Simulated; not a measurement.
# Fe2O2Cl2, r2SCAN: a self-consistent calculation at fixed positions

Program: an electronic-structure code (development build), plane waves with its own PAW datasets. The cell matches entry 1010309 of the Crystallography Open Database, at 0.993 times its volume per atom.

## Input

Lengths are in Å, energies in eV and positions fractional. Keys for the starting density, mixing and convergence are left out.

```yaml
crystal:
  lattice:
    - [3.74086954, 0.0, 0.0]
    - [0.0, 7.93064342, 0.0]
    - [0.0, 0.0, 3.29196519]
  atoms:
    - { symbol: Fe, position: [0.0, 0.097, 0.5] }
    - { symbol: Fe, position: [0.5, 0.903, 0.0] }
    - { symbol: O, position: [0.0, 0.917, 0.0] }
    - { symbol: O, position: [0.5, 0.083, 0.5] }
    - { symbol: Cl, position: [0.0, 0.305, 0.0] }
    - { symbol: Cl, position: [0.5, 0.695, 0.5] }
kpoints:
  mp_grid: { grid: [5, 3, 6], shift: [0.5, 0.5, 0.5] }
magnetization:
  spin_polarized: false
scf:
  occupations: { method: fermi_dirac }
  lower_state_search: "off"
hamiltonian:
  pseudopotentials: { kind: paw }
  xc: r2scan
basis:
  ecutwfc: 500
```

## Result

- Free energy: -12275.7044 eV per cell, -2045.9507 eV per atom (its zero depends on the PAW datasets)
- Energy extrapolated to zero smearing: -12275.5835 eV per cell
- Valence electrons: 58
- k-points at the start of the run: 18
- Spin: not polarised

Electrons near each atom are the smooth valence density's integral over a sphere (radii in Å: Fe 1.40, O 0.95, Cl 1.28). The spheres may overlap, only waves up to 11 Å⁻¹ are summed, and the values aren't ionic charges.

| Atom | Electrons |
|---|---|
| Fe 1 | 16.12 |
| Fe 2 | 16.12 |
| O 3 | 5.68 |
| O 4 | 5.68 |
| Cl 5 | 6.20 |
| Cl 6 | 6.20 |

Long-wave Fourier components of the smooth valence density, as its integral over the cell times exp(-iG·r), in electrons:

| h k l | d, Å | Re | Im |
|---|---|---|---|
| 0 1 0 | 7.931 | 30.3 | 0.00 |
| 0 2 0 | 3.965 | 6.56 | 0.00 |
| 1 1 0 | 3.383 | 0.00 | -16.5 |
| 1 -1 0 | 3.383 | 0.00 | 16.5 |
| 0 1 1 | 3.040 | 0.00 | 10.7 |
| 0 1 -1 | 3.040 | 0.00 | 10.7 |
| 1 2 0 | 2.721 | 0.00 | -9.29 |
| 1 -2 0 | 2.721 | 0.00 | 9.29 |
| 0 3 0 | 2.643 | -0.50 | 0.00 |
| 0 2 1 | 2.533 | 0.00 | 29.1 |
| 0 2 -1 | 2.533 | 0.00 | 29.1 |
| 1 0 1 | 2.471 | -7.47 | 0.00 |
| 1 0 -1 | 2.471 | -7.47 | 0.00 |
| 1 1 1 | 2.359 | -11.0 | 0.00 |

This state isn't known to be the ground state.
